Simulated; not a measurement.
# Ga3Ta, a composed functional: a self-consistent calculation at fixed positions

Program: an electronic-structure code (development build), plane waves with its own PAW datasets. The cell matches entry 1522508 of the Crystallography Open Database, at 0.997 times its volume per atom.

## Input

Lengths are in Å, energies in eV and positions fractional. Keys for the starting density, mixing and convergence are left out.

```yaml
crystal:
  lattice:
    - [0.0, 3.786613, 0.0]
    - [3.786613, 0.0, 0.0]
    - [1.893306, 1.893306, -4.466005]
  atoms:
    - { symbol: Ga, position: [0.5, 0.5, 0.0] }
    - { symbol: Ta, position: [0.0, 0.0, 0.0] }
    - { symbol: Ga, position: [0.75, 0.25, 0.5] }
    - { symbol: Ga, position: [0.25, 0.75, 0.5] }
kpoints:
  mp_grid: { grid: [5, 5, 4], shift: [0.5, 0.5, 0.0] }
magnetization:
  spin_polarized: false
scf:
  occupations: { method: gaussian, width: 0.0394 }
  lower_state_search: "off"
hamiltonian:
  pseudopotentials: { kind: paw }
  xc: { exchange: r2scan, correlation: pbesol }
basis:
  ecutwfc: 500
```

## Result

- Free energy: -21343.3309 eV per cell, -5335.8327 eV per atom (its zero depends on the PAW datasets)
- Energy extrapolated to zero smearing: -21343.3309 eV per cell
- Valence electrons: 52
- k-points at the start of the run: 33
- Spin: not polarised

Electrons near each atom are the smooth valence density's integral over a sphere (radii in Å: Ga 1.40, Ta 1.40). The spheres may overlap, only waves up to 11 Å⁻¹ are summed, and the values aren't ionic charges.

| Atom | Electrons |
|---|---|
| Ga 1 | 12.29 |
| Ta 2 | 11.17 |
| Ga 3 | 12.19 |
| Ga 4 | 12.19 |

Long-wave Fourier components of the smooth valence density, as its integral over the cell times exp(-iG·r), in electrons:

| h k l | d, Å | Re | Im |
|---|---|---|---|
| 0 0 1 | 4.466 | -1.47 | 0.00 |
| 0 1 0 | 3.486 | -2.07 | 0.00 |
| 0 1 1 | 3.486 | -2.07 | 0.00 |
| 1 0 0 | 3.486 | -2.07 | 0.00 |
| 1 0 1 | 3.486 | -2.07 | 0.00 |
| 1 -1 0 | 2.678 | -2.86 | 0.00 |
| 1 1 1 | 2.678 | -2.88 | 0.00 |
| 0 1 -1 | 2.341 | -3.32 | 0.00 |
| 1 0 -1 | 2.341 | -3.32 | 0.00 |
| 0 1 2 | 2.341 | -3.32 | 0.00 |
| 1 0 2 | 2.341 | -3.32 | 0.00 |
| 1 1 0 | 2.296 | 27.5 | 0.00 |
| 1 1 2 | 2.296 | 27.5 | 0.00 |
| 1 -1 1 | 2.296 | 27.5 | 0.00 |

This state isn't known to be the ground state.
